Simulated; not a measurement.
# Sr2O3V, HSE06: a self-consistent calculation at fixed positions

Program: an electronic-structure code (development build), plane waves with its own PAW datasets. The cell is a known structure type with other elements put in, at an estimated volume. It was generated, and needn't be a real material.

## Input

Lengths are in Å, energies in eV and positions fractional. Keys for the starting density, mixing and convergence are left out.

```yaml
crystal:
  lattice:
    - [2.470432, 2.531065, 0.0]
    - [2.470432, -2.531065, 0.0]
    - [1.563448, 0.0, -11.054536]
  atoms:
    - { symbol: Sr, position: [0.433, 0.433, 0.728] }
    - { symbol: Sr, position: [0.567, 0.567, 0.272] }
    - { symbol: O, position: [0.0, 0.0, 0.657] }
    - { symbol: O, position: [0.0, 0.0, 0.343] }
    - { symbol: V, position: [0.0, 0.0, 0.5], spin: 2.0 }
    - { symbol: O, position: [0.5, 0.5, 0.5] }
kpoints:
  mp_grid: { grid: [3, 3, 1], shift: [0, 0, 0] }
magnetization:
  spin_polarized: true
scf:
  occupations: { method: fermi_dirac }
hamiltonian:
  pseudopotentials: { kind: paw }
  xc: hse06
basis:
  ecutwfc: 420
```

## Result

The hybrid ran on the mesh above. Its free energy and density were then corrected to a 5×5×2 mesh, by adding the change that a PBE run showed between the two meshes.

- Free energy: -11711.3470 eV per cell, -1951.8912 eV per atom (its zero depends on the PAW datasets)
- Valence electrons: 51
- k-points at the start of the run: 4
- Spin: collinear
- Total spin moment of the cell: about 2.5 μB

Electrons near each atom are the smooth valence density's integral over a sphere (radii in Å: Sr 1.40, O 0.95, V 1.40). The spheres may overlap, only waves up to 11 Å⁻¹ are summed, and the values aren't ionic charges. The spin moments are the program's own, from other spheres that don't overlap.

| Atom | Electrons | Spin moment, μB |
|---|---|---|
| Sr 1 | 8.06 | 0.01 |
| Sr 2 | 8.06 | 0.01 |
| O 3 | 5.80 | -0.01 |
| O 4 | 5.80 | -0.01 |
| V 5 | 12.94 | 1.41 |
| O 6 | 5.60 | 0.00 |

Long-wave Fourier components of the smooth valence density, as its integral over the cell times exp(-iG·r), in electrons:

| h k l | d, Å | Re | Im |
|---|---|---|---|
| 0 0 1 | 11.055 | -27.5 | 0.00 |
| 0 0 2 | 5.527 | -1.97 | 0.00 |
| 0 0 3 | 3.685 | 0.62 | 0.00 |
| 0 1 0 | 3.518 | 4.14 | 0.00 |
| 1 0 0 | 3.518 | 4.14 | 0.00 |
| 0 1 1 | 3.454 | -3.78 | 0.00 |
| 1 0 1 | 3.454 | -3.78 | 0.00 |
| 0 1 -1 | 3.259 | -12.0 | 0.00 |
| 1 0 -1 | 3.259 | -12.0 | 0.00 |
| 0 1 2 | 3.113 | 7.45 | 0.00 |
| 1 0 2 | 3.113 | 7.45 | 0.00 |
| 0 1 -2 | 2.841 | 8.66 | 0.00 |
| 1 0 -2 | 2.841 | 8.66 | 0.00 |
| 0 0 4 | 2.764 | 13.3 | 0.00 |

This state isn't known to be the ground state. A hybrid can settle in a wrong state on a partly filled d or f shell, so these values are doubtful.
